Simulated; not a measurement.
# Tl2Cr4O8, a composed functional: a self-consistent calculation at fixed positions

Program: an electronic-structure code (development build), plane waves with its own PAW datasets. The cell is a known structure type with other elements put in, at an estimated volume. It was generated, and needn't be a real material.

## Input

Lengths are in Å, energies in eV and positions fractional. Keys for the starting density, mixing and convergence are left out.

```yaml
crystal:
  lattice:
    - [0.0, 4.44380531, 4.44380531]
    - [4.44380531, 0.0, 4.44380531]
    - [4.44380531, 4.44380531, 0.0]
  atoms:
    - { symbol: Tl, position: [0.375, 0.375, 0.375] }
    - { symbol: Tl, position: [0.625, 0.625, 0.625] }
    - { symbol: Cr, position: [0.0, 0.0, 0.0] }
    - { symbol: Cr, position: [0.5, 0.0, 0.0] }
    - { symbol: Cr, position: [0.0, 0.0, 0.5] }
    - { symbol: Cr, position: [0.0, 0.5, 0.0] }
    - { symbol: O, position: [0.23872, 0.23872, 0.23872] }
    - { symbol: O, position: [0.21615, 0.76128, 0.76128] }
    - { symbol: O, position: [0.23872, 0.23872, 0.78386] }
    - { symbol: O, position: [0.76128, 0.21615, 0.76128] }
    - { symbol: O, position: [0.78386, 0.23872, 0.23872] }
    - { symbol: O, position: [0.76128, 0.76128, 0.76128] }
    - { symbol: O, position: [0.23872, 0.78386, 0.23872] }
    - { symbol: O, position: [0.76128, 0.76128, 0.21615] }
kpoints:
  mp_grid: { grid: [4, 4, 4], shift: [0.0, 0.0, 0.0] }
magnetization:
  spin_polarized: false
scf:
  occupations: { method: fermi_dirac }
  lower_state_search: "off"
hamiltonian:
  pseudopotentials: { kind: paw }
  xc:
    exchange: { pbe: { weight: 1.0, kappa: 1.063, mu: 0.2311 } }
    correlation: pbe
basis:
  ecutwfc: 420
```

## Result

- Free energy: -41024.9358 eV per cell, -2930.3526 eV per atom (its zero depends on the PAW datasets)
- Energy extrapolated to zero smearing: -41024.5353 eV per cell
- Valence electrons: 130
- k-points at the start of the run: 8
- Spin: not polarised

Electrons near each atom are the smooth valence density's integral over a sphere (radii in Å: Tl 1.40, Cr 1.40, O 0.95). The spheres may overlap, only waves up to 11 Å⁻¹ are summed, and the values aren't ionic charges.

| Atom | Electrons |
|---|---|
| Tl 1 | 11.59 |
| Tl 2 | 11.59 |
| Cr 3 | 13.35 |
| Cr 4 | 13.35 |
| Cr 5 | 13.35 |
| Cr 6 | 13.35 |
| O 7 | 5.65 |
| O 8 | 5.65 |
| O 9 | 5.65 |
| O 10 | 5.65 |
| O 11 | 5.65 |
| O 12 | 5.65 |
| O 13 | 5.65 |
| O 14 | 5.65 |

Long-wave Fourier components of the smooth valence density, as its integral over the cell times exp(-iG·r), in electrons:

| h k l | d, Å | Re | Im |
|---|---|---|---|
| 0 1 0 | 5.131 | 14.1 | 0.00 |
| 1 0 0 | 5.131 | 14.1 | 0.00 |
| 1 1 1 | 5.131 | -14.1 | 0.00 |
| 0 0 1 | 5.131 | 14.1 | 0.00 |
| 1 -1 0 | 3.142 | 15.2 | 0.00 |
| 0 1 -1 | 3.142 | 15.2 | 0.00 |
| 1 0 -1 | 3.142 | 15.2 | 0.00 |
| 1 2 1 | 3.142 | -15.2 | 0.00 |
| 2 1 1 | 3.142 | -15.2 | 0.00 |
| 1 1 2 | 3.142 | -15.2 | 0.00 |
| 0 1 2 | 2.680 | 24.7 | 0.00 |
| 0 2 1 | 2.680 | 24.7 | 0.00 |
| 1 0 2 | 2.680 | 24.7 | 0.00 |
| 1 1 -1 | 2.680 | -24.7 | 0.00 |

This state isn't known to be the ground state.
